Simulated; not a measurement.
# Pd3BPr, PBE: a self-consistent calculation at fixed positions

Program: an electronic-structure code (development build), plane waves with its own PAW datasets. The cell is a known structure type with other elements put in, at an estimated volume. It was generated, and needn't be a real material.

## Input

Lengths are in Å, energies in eV and positions fractional. Keys for the starting density, mixing and convergence are left out.

```yaml
crystal:
  lattice:
    - [3.927295, 0.0, 0.0]
    - [0.0, 3.927295, 0.0]
    - [0.0, 0.0, 4.975229]
  atoms:
    - { symbol: Pd, position: [0.0, 0.5, 0.5] }
    - { symbol: Pd, position: [0.5, 0.0, 0.5] }
    - { symbol: B, position: [0.5, 0.5, 0.665] }
    - { symbol: Pr, position: [0.0, 0.0, 0.0] }
    - { symbol: Pd, position: [0.5, 0.5, 0.1076] }
kpoints:
  mp_grid: { grid: [5, 5, 4], shift: [0.5, 0.5, 0.0] }
magnetization:
  spin_polarized: false
scf:
  occupations: { method: gaussian, width: 0.2421 }
  lower_state_search: "off"
hamiltonian:
  pseudopotentials: { kind: paw }
  xc: pbe
basis:
  ecutwfc: 420
```

## Result

- Free energy: -28011.4096 eV per cell, -5602.2819 eV per atom (its zero depends on the PAW datasets)
- Energy extrapolated to zero smearing: -28011.2010 eV per cell
- Valence electrons: 70
- k-points at the start of the run: 18
- Spin: not polarised

Electrons near each atom are the smooth valence density's integral over a sphere (radii in Å: Pd 1.40, B 1.15, Pr 1.40). The spheres may overlap, only waves up to 11 Å⁻¹ are summed, and the values aren't ionic charges.

| Atom | Electrons |
|---|---|
| Pd 1 | 17.61 |
| Pd 2 | 17.61 |
| B 3 | 3.04 |
| Pr 4 | 10.54 |
| Pd 5 | 17.60 |

Long-wave Fourier components of the smooth valence density, as its integral over the cell times exp(-iG·r), in electrons:

| h k l | d, Å | Re | Im |
|---|---|---|---|
| 0 0 1 | 4.975 | -10.4 | -7.54 |
| 0 1 0 | 3.927 | -8.02 | 0.00 |
| 1 0 0 | 3.927 | -8.02 | 0.00 |
| 0 1 1 | 3.083 | -2.82 | 6.17 |
| 0 1 -1 | 3.083 | -2.82 | -6.17 |
| 1 0 1 | 3.083 | -2.82 | 6.17 |
| 1 0 -1 | 3.083 | -2.82 | -6.17 |
| 1 1 0 | 2.777 | -4.72 | 0.00 |
| 1 -1 0 | 2.777 | -4.72 | 0.00 |
| 0 0 2 | 2.488 | 25.3 | -10.4 |
| 1 1 1 | 2.425 | 29.8 | -5.17 |
| 1 1 -1 | 2.425 | 29.8 | 5.17 |
| 1 -1 1 | 2.425 | 29.8 | -5.17 |
| 1 -1 -1 | 2.425 | 29.8 | 5.17 |

This state isn't known to be the ground state.
